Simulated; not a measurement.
# Pb2Sb2O4Cl2, a composed functional: a self-consistent calculation at fixed positions

Program: an electronic-structure code (development build), plane waves with its own PAW datasets. The cell is strained, with displaced atoms. It was generated, and needn't be a real material.

## Input

Lengths are in Å, energies in eV and positions fractional. Keys for the starting density, mixing and convergence are left out.

```yaml
crystal:
  lattice:
    - [5.537968, 0.011898, -0.026242]
    - [2.755983, -5.874268, -0.050988]
    - [0.025516, -0.033695, -5.304764]
  atoms:
    - { symbol: Pb, position: [0.379434, 0.253747, 0.784928] }
    - { symbol: Pb, position: [0.641855, 0.764155, 0.219249] }
    - { symbol: Sb, position: [0.082982, 0.827903, 0.729458] }
    - { symbol: Sb, position: [0.923353, 0.159154, 0.244396] }
    - { symbol: O, position: [0.227864, 0.004414, 0.966285] }
    - { symbol: O, position: [0.769224, 0.00529, 0.484457] }
    - { symbol: O, position: [0.815778, 0.972393, 0.952568] }
    - { symbol: O, position: [0.21625, 0.986508, 0.534394] }
    - { symbol: Cl, position: [0.728529, 0.547979, 0.724124] }
    - { symbol: Cl, position: [0.257712, 0.51969, 0.228644] }
kpoints:
  mp_grid: { grid: [4, 3, 4], shift: [0.5, 0.5, 0.0] }
magnetization:
  spin_polarized: false
scf:
  occupations: { method: methfessel_paxton, width: 0.0964 }
  lower_state_search: "off"
hamiltonian:
  pseudopotentials: { kind: paw }
  xc: { exchange: r2scan, correlation: pbesol }
basis:
  ecutwfc: 500
```

## Result

- Free energy: -41342.7033 eV per cell, -4134.2703 eV per atom (its zero depends on the PAW datasets)
- Energy extrapolated to zero smearing: -41342.7033 eV per cell
- Valence electrons: 96
- k-points at the start of the run: 24
- Spin: not polarised

Electrons near each atom are the smooth valence density's integral over a sphere (radii in Å: Pb 1.40, Sb 1.40, O 0.95, Cl 1.28). The spheres may overlap, only waves up to 11 Å⁻¹ are summed, and the values aren't ionic charges.

| Atom | Electrons |
|---|---|
| Pb 1 | 11.83 |
| Pb 2 | 11.83 |
| Sb 3 | 14.09 |
| Sb 4 | 13.14 |
| O 5 | 5.78 |
| O 6 | 5.81 |
| O 7 | 5.90 |
| O 8 | 5.88 |
| Cl 9 | 6.28 |
| Cl 10 | 6.27 |

Long-wave Fourier components of the smooth valence density, as its integral over the cell times exp(-iG·r), in electrons:

| h k l | d, Å | Re | Im |
|---|---|---|---|
| 0 1 0 | 5.880 | 24.1 | 4.15 |
| 0 0 1 | 5.304 | 2.93 | 3.40 |
| 1 0 0 | 5.019 | 10.0 | 0.12 |
| 1 1 0 | 5.002 | 8.65 | 2.43 |
| 0 1 1 | 3.964 | -1.58 | 0.08 |
| 0 1 -1 | 3.914 | 0.59 | -2.97 |
| 1 1 1 | 3.665 | -15.7 | 0.81 |
| 1 0 1 | 3.651 | 12.8 | -1.62 |
| 1 0 -1 | 3.640 | -17.1 | -0.56 |
| 1 1 -1 | 3.614 | 8.16 | 0.01 |
| 1 -1 0 | 3.206 | 17.3 | -0.45 |
| 1 2 0 | 3.193 | 13.3 | -1.88 |
| 0 2 0 | 2.940 | 0.69 | -0.15 |
| 2 1 0 | 2.769 | 20.7 | -2.74 |

This state isn't known to be the ground state.
